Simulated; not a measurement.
# Cs2IrRe6, a composed functional: a self-consistent calculation at fixed positions

Program: an electronic-structure code (development build), plane waves with its own PAW datasets. The cell is a known structure type with other elements put in, at an estimated volume. It was generated, and needn't be a real material.

## Input

Lengths are in Å, energies in eV and positions fractional. Keys for the starting density, mixing and convergence are left out.

```yaml
crystal:
  lattice:
    - [0.0, 4.63363979, 4.63363979]
    - [4.63363979, 0.0, 4.63363979]
    - [4.63363979, 4.63363979, 0.0]
  atoms:
    - { symbol: Cs, position: [0.25, 0.25, 0.25] }
    - { symbol: Cs, position: [0.75, 0.75, 0.75] }
    - { symbol: Ir, position: [0.0, 0.0, 0.0] }
    - { symbol: Re, position: [0.76, 0.24, 0.24] }
    - { symbol: Re, position: [0.24, 0.76, 0.24] }
    - { symbol: Re, position: [0.24, 0.76, 0.76] }
    - { symbol: Re, position: [0.76, 0.24, 0.76] }
    - { symbol: Re, position: [0.24, 0.24, 0.76] }
    - { symbol: Re, position: [0.76, 0.76, 0.24] }
kpoints:
  mp_grid: { grid: [4, 4, 4], shift: [0.0, 0.0, 0.0] }
magnetization:
  spin_polarized: false
scf:
  occupations: { method: fermi_dirac }
  lower_state_search: "off"
hamiltonian:
  pseudopotentials: { kind: paw }
  xc:
    exchange: { pbe: { weight: 1.0, kappa: 0.832, mu: 0.1172 } }
    correlation: pbe
basis:
  ecutwfc: 420
```

## Result

- Free energy: -87159.4270 eV per cell, -9684.3808 eV per atom (its zero depends on the PAW datasets)
- Energy extrapolated to zero smearing: -87159.0799 eV per cell
- Valence electrons: 125
- k-points at the start of the run: 8
- Spin: not polarised

Electrons near each atom are the smooth valence density's integral over a sphere (radii in Å: Cs 1.40, Ir 1.40, Re 1.40). The spheres may overlap, only waves up to 11 Å⁻¹ are summed, and the values aren't ionic charges.

| Atom | Electrons |
|---|---|
| Cs 1 | 6.79 |
| Cs 2 | 6.79 |
| Ir 3 | 18.11 |
| Re 4 | 13.57 |
| Re 5 | 13.57 |
| Re 6 | 13.57 |
| Re 7 | 13.57 |
| Re 8 | 13.57 |
| Re 9 | 13.57 |

Long-wave Fourier components of the smooth valence density, as its integral over the cell times exp(-iG·r), in electrons:

| h k l | d, Å | Re | Im |
|---|---|---|---|
| 0 0 1 | 5.351 | 18.7 | 0.00 |
| 0 1 0 | 5.351 | 18.7 | 0.00 |
| 1 0 0 | 5.351 | 18.7 | 0.00 |
| 1 1 1 | 5.351 | 18.7 | 0.00 |
| 0 1 1 | 4.634 | 25.3 | 0.00 |
| 1 0 1 | 4.634 | 25.3 | 0.00 |
| 1 1 0 | 4.634 | 25.3 | 0.00 |
| 0 1 -1 | 3.276 | 0.14 | 0.00 |
| 1 0 -1 | 3.276 | 0.14 | 0.00 |
| 1 1 2 | 3.276 | 0.14 | 0.00 |
| 1 2 1 | 3.276 | 0.14 | 0.00 |
| 1 -1 0 | 3.276 | 0.14 | 0.00 |
| 2 1 1 | 3.276 | 0.14 | 0.00 |
| 0 1 2 | 2.794 | 8.13 | 0.00 |

This state isn't known to be the ground state.
